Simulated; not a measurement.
# Ba3O6Zn3, a composed functional: a self-consistent calculation at fixed positions

Program: an electronic-structure code (development build), plane waves with its own PAW datasets. The cell is strained, with displaced atoms. It was generated, and needn't be a real material.

## Input

Lengths are in Å, energies in eV and positions fractional. Keys for the starting density, mixing and convergence are left out.

```yaml
crystal:
  lattice:
    - [5.976199, -0.080347, -0.144123]
    - [-3.057682, 5.292211, 0.102514]
    - [-0.164887, 0.04023, 6.764747]
  atoms:
    - { symbol: Ba, position: [0.346255, 0.010277, 0.324536] }
    - { symbol: Ba, position: [0.987615, 0.334965, 0.656636] }
    - { symbol: Ba, position: [0.655285, 0.639087, 0.996864] }
    - { symbol: O, position: [0.702453, 0.121646, 0.053629] }
    - { symbol: O, position: [0.887613, 0.576297, 0.374122] }
    - { symbol: O, position: [0.418662, 0.31074, 0.702265] }
    - { symbol: O, position: [0.121729, 0.70232, 0.950464] }
    - { symbol: O, position: [0.576469, 0.881172, 0.622162] }
    - { symbol: O, position: [0.274959, 0.414126, 0.290207] }
    - { symbol: Zn, position: [0.423895, 0.998181, 0.834845] }
    - { symbol: Zn, position: [0.006834, 0.424565, 0.176316] }
    - { symbol: Zn, position: [0.57159, 0.574109, 0.501136] }
kpoints:
  mp_grid: { grid: [4, 4, 3], shift: [0.0, 0.0, 0.5] }
magnetization:
  spin_polarized: false
scf:
  occupations: { method: fermi_dirac }
  lower_state_search: "off"
hamiltonian:
  pseudopotentials: { kind: paw }
  xc:
    exchange: { pbe: { weight: 1.0, kappa: 0.803, mu: 0.1094 } }
    correlation: { pbe: { weight: 1.0, beta: 0.0342 } }
basis:
  ecutwfc: 420
```

## Result

- Free energy: -30774.1400 eV per cell, -2564.5117 eV per atom (its zero depends on the PAW datasets)
- Energy extrapolated to zero smearing: -30774.1400 eV per cell
- Valence electrons: 102
- k-points at the start of the run: 26
- Spin: not polarised

Electrons near each atom are the smooth valence density's integral over a sphere (radii in Å: Ba 1.40, O 0.95, Zn 1.40). The spheres may overlap, only waves up to 11 Å⁻¹ are summed, and the values aren't ionic charges.

| Atom | Electrons |
|---|---|
| Ba 1 | 7.39 |
| Ba 2 | 7.42 |
| Ba 3 | 7.38 |
| O 4 | 5.60 |
| O 5 | 5.60 |
| O 6 | 5.61 |
| O 7 | 5.59 |
| O 8 | 5.59 |
| O 9 | 5.67 |
| Zn 10 | 11.64 |
| Zn 11 | 12.14 |
| Zn 12 | 11.63 |

Long-wave Fourier components of the smooth valence density, as the integral over the cell of the density times exp(-iG·r), in electrons:

| h k l | d, Å | Re | Im |
|---|---|---|---|
| 0 0 1 | 6.758 | -0.96 | -0.90 |
| 0 1 0 | 5.250 | -14.6 | -1.23 |
| 1 -1 0 | 5.249 | -14.5 | 0.57 |
| 1 0 0 | 5.132 | -13.1 | -0.73 |
| 1 -1 -1 | 4.245 | -19.4 | -2.45 |
| 0 1 1 | 4.168 | 7.66 | 15.5 |
| 1 0 -1 | 4.160 | 8.37 | 15.8 |
| 0 1 -1 | 4.125 | 11.7 | -15.7 |
| 1 -1 1 | 4.053 | -15.6 | -0.22 |
| 1 0 1 | 4.018 | 8.32 | -18.1 |
| 0 0 2 | 3.379 | -1.11 | -0.38 |
| 1 -2 0 | 3.055 | -23.2 | -8.54 |
| 1 1 0 | 2.985 | -21.5 | -8.48 |
| 2 -1 0 | 2.985 | -21.0 | 8.73 |

This state isn't known to be the ground state.
